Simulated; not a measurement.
# Ho2P2O8, PBE: a self-consistent calculation at fixed positions

Program: an electronic-structure code (development build), plane waves with its own PAW datasets. The cell is a known structure type with other elements put in, at an estimated volume. It was generated, and needn't be a real material.

## Input

Lengths are in Å, energies in eV and positions fractional. Keys for the starting density, mixing and convergence are left out.

```yaml
crystal:
  lattice:
    - [-3.41921, 3.41921, 3.01289]
    - [3.41921, -3.41921, 3.01289]
    - [3.41921, 3.41921, -3.01289]
  atoms:
    - { symbol: Ho, position: [0.875, 0.125, 0.75] }
    - { symbol: Ho, position: [0.125, 0.875, 0.25] }
    - { symbol: P, position: [0.625, 0.375, 0.25] }
    - { symbol: P, position: [0.375, 0.625, 0.75] }
    - { symbol: O, position: [0.2767, 0.2067, 0.07] }
    - { symbol: O, position: [0.2067, 0.6367, 0.93] }
    - { symbol: O, position: [0.6367, 0.2067, 0.43] }
    - { symbol: O, position: [0.2067, 0.2767, 0.57] }
    - { symbol: O, position: [0.7233, 0.7933, 0.93] }
    - { symbol: O, position: [0.7933, 0.7233, 0.43] }
    - { symbol: O, position: [0.3633, 0.7933, 0.57] }
    - { symbol: O, position: [0.7933, 0.3633, 0.07] }
kpoints:
  mp_grid: { grid: [4, 4, 4], shift: [0.0, 0.0, 0.0] }
magnetization:
  spin_polarized: false
scf:
  occupations: { method: fermi_dirac }
  lower_state_search: "off"
hamiltonian:
  pseudopotentials: { kind: paw }
  xc: pbe
basis:
  ecutwfc: 420
```

## Result

- Free energy: -28697.5049 eV per cell, -2391.4587 eV per atom (its zero depends on the PAW datasets)
- Energy extrapolated to zero smearing: -28696.7569 eV per cell
- Valence electrons: 100
- k-points at the start of the run: 13
- Spin: not polarised

Electrons near each atom are the smooth valence density's integral over a sphere (radii in Å: Ho 1.40, P 1.39, O 0.95). The spheres may overlap, only waves up to 11 Å⁻¹ are summed, and the values aren't ionic charges.

| Atom | Electrons |
|---|---|
| Ho 1 | 19.07 |
| Ho 2 | 19.07 |
| P 3 | 8.69 |
| P 4 | 8.69 |
| O 5 | 5.87 |
| O 6 | 5.87 |
| O 7 | 5.87 |
| O 8 | 5.87 |
| O 9 | 5.87 |
| O 10 | 5.87 |
| O 11 | 5.87 |
| O 12 | 5.87 |

Long-wave Fourier components of the smooth valence density, as its integral over the cell times exp(-iG·r), in electrons:

| h k l | d, Å | Re | Im |
|---|---|---|---|
| 0 1 0 | 4.521 | 16.5 | 0.00 |
| 0 1 -1 | 4.521 | -16.5 | 0.00 |
| 1 0 0 | 4.521 | 16.5 | 0.00 |
| 1 0 -1 | 4.521 | 16.5 | 0.00 |
| 1 -1 1 | 3.419 | -40.1 | 0.00 |
| 1 -1 -1 | 3.419 | 40.1 | 0.00 |
| 0 1 1 | 2.727 | 6.38 | 0.00 |
| 0 1 -2 | 2.727 | -6.38 | 0.00 |
| 1 0 1 | 2.727 | -6.38 | 0.00 |
| 1 0 -2 | 2.727 | -6.38 | 0.00 |
| 1 -2 0 | 2.727 | -6.38 | 0.00 |
| 1 -2 1 | 2.727 | -6.38 | 0.00 |
| 2 -1 0 | 2.727 | -6.38 | 0.00 |
| 2 -1 -1 | 2.727 | 6.38 | 0.00 |

This state isn't known to be the ground state.
